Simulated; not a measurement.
# Si4Ta4Rh4, PBE: a self-consistent calculation at fixed positions

Program: an electronic-structure code (development build), plane waves with its own PAW datasets. The cell is a slab in vacuum. It was generated, and needn't be a real material.

## Input

Lengths are in Å, energies in eV and positions fractional. Keys for the starting density, mixing and convergence are left out.

```yaml
crystal:
  lattice:
    - [6.448762, 0.0, 0.0]
    - [-0.11092, 8.459283, 0.0]
    - [0.0, 0.0, 14.629508]
  atoms:
    - { symbol: Si, position: [0.770696, 0.542849, 0.108119] }
    - { symbol: Si, position: [0.736354, 0.062052, 0.082471] }
    - { symbol: Si, position: [0.298016, 0.752353, 0.12892] }
    - { symbol: Si, position: [0.200072, 0.25285, 0.126176] }
    - { symbol: Ta, position: [0.042519, 0.994783, 0.214345] }
    - { symbol: Ta, position: [0.457591, 0.456169, 0.210945] }
    - { symbol: Ta, position: [0.511619, 0.337262, 0.011348] }
    - { symbol: Ta, position: [0.977877, 0.823769, 0.024314] }
    - { symbol: Rh, position: [0.127279, 0.507112, 0.057957] }
    - { symbol: Rh, position: [0.333118, 0.973683, 0.058019] }
    - { symbol: Rh, position: [0.633466, 0.834243, 0.168439] }
    - { symbol: Rh, position: [0.855984, 0.252278, 0.161783] }
kpoints:
  mp_grid: { grid: [3, 2, 1], shift: [0.0, 0.0, 0.0] }
magnetization:
  spin_polarized: false
scf:
  occupations: { method: fermi_dirac }
  lower_state_search: "off"
hamiltonian:
  pseudopotentials: { kind: paw }
  xc: pbe
basis:
  ecutwfc: 420
```

## Result

- Free energy: -67870.6521 eV per cell, -5655.8877 eV per atom (its zero depends on the PAW datasets)
- Energy extrapolated to zero smearing: -67870.4439 eV per cell
- Valence electrons: 136
- k-points at the start of the run: 4
- Spin: not polarised

Electrons near each atom are the smooth valence density's integral over a sphere (radii in Å: Si 1.40, Ta 1.40, Rh 1.40). The spheres may overlap, only waves up to 11 Å⁻¹ are summed, and the values aren't ionic charges.

| Atom | Electrons |
|---|---|
| Si 1 | 3.31 |
| Si 2 | 3.80 |
| Si 3 | 3.81 |
| Si 4 | 3.62 |
| Ta 5 | 10.89 |
| Ta 6 | 10.86 |
| Ta 7 | 10.82 |
| Ta 8 | 10.93 |
| Rh 9 | 16.21 |
| Rh 10 | 16.34 |
| Rh 11 | 16.20 |
| Rh 12 | 16.52 |

Long-wave Fourier components of the smooth valence density, as its integral over the cell times exp(-iG·r), in electrons:

| h k l | d, Å | Re | Im |
|---|---|---|---|
| 0 0 1 | 14.630 | 90.4 | -77.5 |
| 0 1 0 | 8.459 | 7.10 | -1.53 |
| 0 1 1 | 7.323 | 0.54 | -6.24 |
| 0 1 -1 | 7.323 | 4.91 | 7.67 |
| 0 0 2 | 7.315 | 12.2 | -76.4 |
| 1 0 0 | 6.448 | 2.40 | -4.02 |
| 1 0 1 | 5.901 | 8.11 | -10.1 |
| 1 0 -1 | 5.901 | -3.09 | -7.70 |
| 0 1 2 | 5.533 | -4.79 | -1.96 |
| 0 1 -2 | 5.533 | -4.49 | 10.0 |
| 1 -1 0 | 5.161 | 1.86 | 2.71 |
| 1 1 0 | 5.096 | 9.13 | 4.00 |
| 0 0 3 | 4.877 | -14.8 | -26.2 |
| 1 -1 1 | 4.867 | 6.25 | -12.4 |

This state isn't known to be the ground state.
